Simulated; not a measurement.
# HfAu, BLYP: a self-consistent calculation at fixed positions

Program: an electronic-structure code (development build), plane waves with its own PAW datasets. The cell is a known structure type with other elements put in, at an estimated volume. It was generated, and needn't be a real material.

## Input

Lengths are in Å, energies in eV and positions fractional. Keys for the starting density, mixing and convergence are left out.

```yaml
crystal:
  lattice:
    - [3.332334, 0.0, 0.0]
    - [0.0, 3.332334, 0.0]
    - [0.0, 0.0, 3.332334]
  atoms:
    - { symbol: Hf, position: [0.0, 0.0, 0.0] }
    - { symbol: Au, position: [0.5, 0.5, 0.5] }
kpoints:
  mp_grid: { grid: [5, 5, 5], shift: [0.5, 0.5, 0.5] }
magnetization:
  spin_polarized: false
scf:
  occupations: { method: fermi_dirac, width: 0.0467 }
  lower_state_search: "off"
hamiltonian:
  pseudopotentials: { kind: paw }
  xc: blyp
basis:
  ecutwfc: 420
```

## Result

- Free energy: -28921.6920 eV per cell, -14460.8460 eV per atom (its zero depends on the PAW datasets)
- Energy extrapolated to zero smearing: -28921.6892 eV per cell
- Valence electrons: 45
- k-points at the start of the run: 10
- Spin: not polarised

Electrons near each atom are the smooth valence density's integral over a sphere (radii in Å: Hf 1.40, Au 1.40). The spheres may overlap, only waves up to 11 Å⁻¹ are summed, and the values aren't ionic charges.

| Atom | Electrons |
|---|---|
| Hf 1 | 24.03 |
| Au 2 | 18.13 |

Long-wave Fourier components of the smooth valence density, as the integral over the cell of the density times exp(-iG·r), in electrons:

| h k l | d, Å | Re | Im |
|---|---|---|---|
| 0 0 1 | 3.332 | 5.77 | 0.00 |
| 0 1 0 | 3.332 | 5.77 | 0.00 |
| 1 0 0 | 3.332 | 5.77 | 0.00 |
| 0 1 1 | 2.356 | 23.3 | 0.00 |
| 0 1 -1 | 2.356 | 23.3 | 0.00 |
| 1 0 1 | 2.356 | 23.3 | 0.00 |
| 1 0 -1 | 2.356 | 23.3 | 0.00 |
| 1 1 0 | 2.356 | 23.3 | 0.00 |
| 1 -1 0 | 2.356 | 23.3 | 0.00 |
| 1 1 1 | 1.924 | 5.11 | 0.00 |
| 1 1 -1 | 1.924 | 5.11 | 0.00 |
| 1 -1 1 | 1.924 | 5.11 | 0.00 |
| 1 -1 -1 | 1.924 | 5.11 | 0.00 |
| 0 0 2 | 1.666 | 14.3 | 0.00 |

This state isn't known to be the ground state.
